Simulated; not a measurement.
# B2GdCo2, PBE: a self-consistent calculation at fixed positions

Program: an electronic-structure code (development build), plane waves with its own PAW datasets. The cell is strained, with displaced atoms. It was generated, and needn't be a real material.

## Input

Lengths are in Å, energies in eV and positions fractional. Keys for the starting density, mixing and convergence are left out.

```yaml
crystal:
  lattice:
    - [-0.006074, 3.623521, -0.011281]
    - [3.583976, -0.006074, -0.018742]
    - [1.814538, 1.824124, -4.916159]
  atoms:
    - { symbol: B, position: [0.277472, 0.379633, 0.340026] }
    - { symbol: B, position: [0.530243, 0.598628, 0.798868] }
    - { symbol: Gd, position: [0.997028, 0.011086, 0.998] }
    - { symbol: Co, position: [0.783575, 0.221876, 0.503962] }
    - { symbol: Co, position: [0.287063, 0.743336, 0.513022] }
kpoints:
  mp_grid: { grid: [5, 5, 4], shift: [0.0, 0.5, 0.5] }
magnetization:
  spin_polarized: false
scf:
  occupations: { method: fermi_dirac }
  lower_state_search: "off"
hamiltonian:
  pseudopotentials: { kind: paw }
  xc: pbe
basis:
  ecutwfc: 420
```

## Result

- Free energy: -19889.8591 eV per cell, -3977.9718 eV per atom (its zero depends on the PAW datasets)
- Energy extrapolated to zero smearing: -19889.4351 eV per cell
- Valence electrons: 58
- k-points at the start of the run: 50
- Spin: not polarised

Electrons near each atom are the smooth valence density's integral over a sphere (radii in Å: B 1.15, Gd 1.40, Co 1.39). The spheres may overlap, only waves up to 11 Å⁻¹ are summed, and the values aren't ionic charges.

| Atom | Electrons |
|---|---|
| B 1 | 3.34 |
| B 2 | 2.70 |
| Gd 3 | 15.95 |
| Co 4 | 17.29 |
| Co 5 | 17.29 |

Long-wave Fourier components of the smooth valence density, as its integral over the cell times exp(-iG·r), in electrons:

| h k l | d, Å | Re | Im |
|---|---|---|---|
| 0 0 1 | 4.901 | -16.3 | 2.03 |
| 1 0 1 | 3.406 | 10.6 | -0.30 |
| 1 0 0 | 3.392 | 9.48 | -1.08 |
| 0 1 1 | 3.377 | 7.41 | -0.17 |
| 0 1 0 | 3.355 | 10.7 | -0.79 |
| 1 -1 0 | 2.552 | -11.0 | 9.41 |
| 1 1 1 | 2.544 | -11.6 | 3.95 |
| 0 0 2 | 2.450 | 29.6 | -0.67 |
| 1 0 2 | 2.434 | 8.61 | 0.47 |
| 0 1 2 | 2.427 | 12.4 | -1.58 |
| 1 0 -1 | 2.419 | 8.71 | 1.36 |
| 0 1 -1 | 2.402 | 8.67 | -0.22 |
| 1 1 2 | 2.269 | 27.7 | -4.72 |
| 1 -1 -1 | 2.267 | 27.8 | -5.53 |

This state isn't known to be the ground state.
